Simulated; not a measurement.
# Si2GdRh3, r2SCAN: a self-consistent calculation at fixed positions

Program: an electronic-structure code (development build), plane waves with its own PAW datasets. The cell is a known structure type with other elements put in, at an estimated volume. It was generated, and needn't be a real material.

## Input

Lengths are in Å, energies in eV and positions fractional. Keys for the starting density, mixing and convergence are left out.

```yaml
crystal:
  lattice:
    - [5.84656, 0.0, 0.0]
    - [-2.92328, 5.063275, 0.0]
    - [0.0, 0.0, 3.36748]
  atoms:
    - { symbol: Si, position: [0.3333, 0.6667, 0.0] }
    - { symbol: Si, position: [0.6666, 0.3333, 0.0] }
    - { symbol: Gd, position: [0.0, 0.0, 0.0] }
    - { symbol: Rh, position: [0.5, 0.0, 0.5] }
    - { symbol: Rh, position: [0.5, 0.5, 0.5] }
    - { symbol: Rh, position: [0.0, 0.5, 0.5] }
kpoints:
  mp_grid: { grid: [4, 4, 5], shift: [0.0, 0.0, 0.5] }
magnetization:
  spin_polarized: false
scf:
  occupations: { method: gaussian, width: 0.0684 }
  lower_state_search: standard
hamiltonian:
  pseudopotentials: { kind: paw }
  xc: r2scan
basis:
  ecutwfc: 500
```

## Result

- Free energy: -29867.9848 eV per cell, -4977.9975 eV per atom (its zero depends on the PAW datasets)
- Energy extrapolated to zero smearing: -29867.9774 eV per cell
- Valence electrons: 77
- k-points at the start of the run: 42 (the crystal's symmetry wasn't imposed)
- Spin: not polarised

Electrons near each atom are the smooth valence density's integral over a sphere (radii in Å: Si 1.40, Gd 1.40, Rh 1.40). The spheres may overlap, only waves up to 11 Å⁻¹ are summed, and the values aren't ionic charges.

| Atom | Electrons |
|---|---|
| Si 1 | 4.01 |
| Si 2 | 4.01 |
| Gd 3 | 15.79 |
| Rh 4 | 16.58 |
| Rh 5 | 16.57 |
| Rh 6 | 16.57 |

Long-wave Fourier components of the smooth valence density, as its integral over the cell times exp(-iG·r), in electrons:

| h k l | d, Å | Re | Im |
|---|---|---|---|
| 0 1 0 | 5.063 | -2.47 | 0.00 |
| 1 0 0 | 5.063 | -2.48 | 0.00 |
| 1 -1 0 | 5.063 | -2.48 | 0.00 |
| 0 0 1 | 3.368 | -20.8 | 0.00 |
| 1 1 0 | 2.923 | 1.58 | 0.00 |
| 1 -2 0 | 2.923 | 1.58 | 0.00 |
| 2 -1 0 | 2.923 | 1.58 | 0.00 |
| 0 1 1 | 2.804 | 19.2 | 0.00 |
| 0 1 -1 | 2.804 | 19.2 | 0.00 |
| 1 0 1 | 2.804 | 19.2 | 0.00 |
| 1 0 -1 | 2.804 | 19.2 | 0.00 |
| 1 -1 1 | 2.804 | 19.2 | 0.00 |
| 1 -1 -1 | 2.804 | 19.2 | 0.00 |
| 0 2 0 | 2.532 | 35.7 | 0.00 |

This state isn't known to be the ground state.
